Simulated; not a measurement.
# H8Co2Mg4, a composed functional: a self-consistent calculation at fixed positions

Program: an electronic-structure code (development build), plane waves with its own PAW datasets. The cell is a known structure type with other elements put in, at an estimated volume. It was generated, and needn't be a real material.

## Input

Lengths are in Å, energies in eV and positions fractional. Keys for the starting density, mixing and convergence are left out.

```yaml
crystal:
  lattice:
    - [3.233626, 3.191811, 0.0]
    - [3.233626, -3.191811, 0.0]
    - [0.370334, 0.0, -6.562338]
  atoms:
    - { symbol: H, position: [0.272, 0.272, 0.513] }
    - { symbol: H, position: [0.728, 0.728, 0.487] }
    - { symbol: Co, position: [0.0, 0.0, 0.0] }
    - { symbol: H, position: [0.253, 0.253, 0.881] }
    - { symbol: H, position: [0.747, 0.747, 0.119] }
    - { symbol: H, position: [0.42, 0.42, 0.284] }
    - { symbol: H, position: [0.58, 0.58, 0.716] }
    - { symbol: H, position: [0.223, 0.777, 0.0] }
    - { symbol: H, position: [0.777, 0.223, 0.0] }
    - { symbol: Co, position: [0.5, 0.5, 0.5] }
    - { symbol: Mg, position: [0.57, 0.02, 0.755] }
    - { symbol: Mg, position: [0.98, 0.43, 0.245] }
    - { symbol: Mg, position: [0.43, 0.98, 0.245] }
    - { symbol: Mg, position: [0.02, 0.57, 0.755] }
kpoints:
  mp_grid: { grid: [4, 4, 3], shift: [0.0, 0.0, 0.0] }
magnetization:
  spin_polarized: false
scf:
  occupations: { method: fermi_dirac }
  lower_state_search: "off"
hamiltonian:
  pseudopotentials: { kind: paw }
  xc:
    exchange: { pbe: { weight: 1.0, kappa: 0.471, mu: 0.2223 } }
    correlation: pbe
basis:
  ecutwfc: 420
```

## Result

- Free energy: -18052.3049 eV per cell, -1289.4503 eV per atom (its zero depends on the PAW datasets)
- Energy extrapolated to zero smearing: -18052.2667 eV per cell
- Valence electrons: 82
- k-points at the start of the run: 17
- Spin: not polarised

Electrons near each atom are the smooth valence density's integral over a sphere (radii in Å: H 0.66, Co 1.39, Mg 1.40). The spheres may overlap, only waves up to 11 Å⁻¹ are summed, and the values aren't ionic charges.

| Atom | Electrons |
|---|---|
| H 1 | 0.72 |
| H 2 | 0.72 |
| Co 3 | 17.43 |
| H 4 | 0.65 |
| H 5 | 0.65 |
| H 6 | 0.71 |
| H 7 | 0.71 |
| H 8 | 0.76 |
| H 9 | 0.76 |
| Co 10 | 17.53 |
| Mg 11 | 9.03 |
| Mg 12 | 9.03 |
| Mg 13 | 9.03 |
| Mg 14 | 9.03 |

Long-wave Fourier components of the smooth valence density, as its integral over the cell times exp(-iG·r), in electrons:

| h k l | d, Å | Re | Im |
|---|---|---|---|
| 0 0 1 | 6.562 | 2.09 | 0.00 |
| 0 1 0 | 4.540 | 0.07 | 0.00 |
| 1 0 0 | 4.540 | 0.07 | 0.00 |
| 0 1 1 | 3.805 | 24.7 | 0.00 |
| 1 0 1 | 3.805 | 24.7 | 0.00 |
| 0 1 -1 | 3.666 | 32.7 | 0.00 |
| 1 0 -1 | 3.666 | 32.7 | 0.00 |
| 0 0 2 | 3.281 | -1.31 | 0.00 |
| 1 1 0 | 3.228 | 1.04 | 0.00 |
| 1 -1 0 | 3.192 | 1.42 | 0.00 |
| 1 1 1 | 2.964 | -13.4 | 0.00 |
| 1 -1 1 | 2.870 | -2.70 | 0.00 |
| 1 -1 -1 | 2.870 | -2.70 | 0.00 |
| 1 1 -1 | 2.834 | 14.6 | 0.00 |

This state isn't known to be the ground state.
